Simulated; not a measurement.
# Ni6Nb2, r2SCAN: a self-consistent calculation at fixed positions

Program: an electronic-structure code (development build), plane waves with its own PAW datasets. The cell is a slab in vacuum. It was generated, and needn't be a real material.

## Input

Lengths are in Å, energies in eV and positions fractional. Keys for the starting density, mixing and convergence are left out.

```yaml
crystal:
  lattice:
    - [5.135061, 0.0, 0.0]
    - [-0.046572, -4.495781, 0.0]
    - [0.0, 0.0, 19.16226806]
  atoms:
    - { symbol: Ni, position: [0.238879, 0.81607, 0.55641994] }
    - { symbol: Ni, position: [0.698248, 0.796024, 0.55607061] }
    - { symbol: Ni, position: [0.791587, 0.11819, 0.45328003] }
    - { symbol: Ni, position: [0.275916, 0.168932, 0.44358006] }
    - { symbol: Nb, position: [0.998268, 0.297929, 0.55607775] }
    - { symbol: Nb, position: [0.510617, 0.666014, 0.44979739] }
    - { symbol: Ni, position: [0.000411, 0.682978, 0.45998815] }
    - { symbol: Ni, position: [0.500541, 0.308819, 0.55202216] }
kpoints:
  mp_grid: { grid: [4, 4, 1], shift: [0.5, 0.0, 0.0] }
magnetization:
  spin_polarized: false
scf:
  occupations: { method: fermi_dirac }
hamiltonian:
  pseudopotentials: { kind: paw }
  xc: r2scan
efield:
  axis: 3
  dipole_correction: true
basis:
  ecutwfc: 500
```

## Result

- Free energy: -44193.8246 eV per cell, -5524.2281 eV per atom (its zero depends on the PAW datasets)
- Energy extrapolated to zero smearing: -44193.7157 eV per cell
- Valence electrons: 134
- k-points at the start of the run: 8
- Spin: not polarised

Electrons near each atom are the smooth valence density's integral over a sphere (radii in Å: Ni 1.38, Nb 1.40). The spheres may overlap, only waves up to 11 Å⁻¹ are summed, and the values aren't ionic charges.

| Atom | Electrons |
|---|---|
| Ni 1 | 17.87 |
| Ni 2 | 17.93 |
| Ni 3 | 17.97 |
| Ni 4 | 17.73 |
| Nb 5 | 11.41 |
| Nb 6 | 11.48 |
| Ni 7 | 17.97 |
| Ni 8 | 17.87 |

Long-wave Fourier components of the smooth valence density, as the integral over the cell of the density times exp(-iG·r), in electrons:

| h k l | d, Å | Re | Im |
|---|---|---|---|
| 0 0 1 | 19.162 | -126 | 2.73 |
| 0 0 2 | 9.581 | 102 | -4.53 |
| 0 0 3 | 6.387 | -68.8 | 4.79 |
| 1 0 0 | 5.135 | -2.48 | -0.35 |
| 1 0 1 | 4.960 | 1.44 | -4.58 |
| 1 0 -1 | 4.960 | 2.56 | 4.60 |
| 0 0 4 | 4.791 | 31.2 | -3.32 |
| 1 0 2 | 4.526 | 0.20 | 9.86 |
| 1 0 -2 | 4.526 | -1.54 | -8.01 |
| 0 1 0 | 4.496 | 10.5 | 3.94 |
| 0 1 1 | 4.377 | -14.0 | -5.89 |
| 0 1 -1 | 4.377 | -5.37 | -1.88 |
| 0 1 2 | 4.070 | 15.5 | 7.42 |
| 0 1 -2 | 4.070 | -0.33 | -0.03 |

This state isn't known to be the ground state. Spin polarisation was switched off, and a magnetic state may lie much lower.
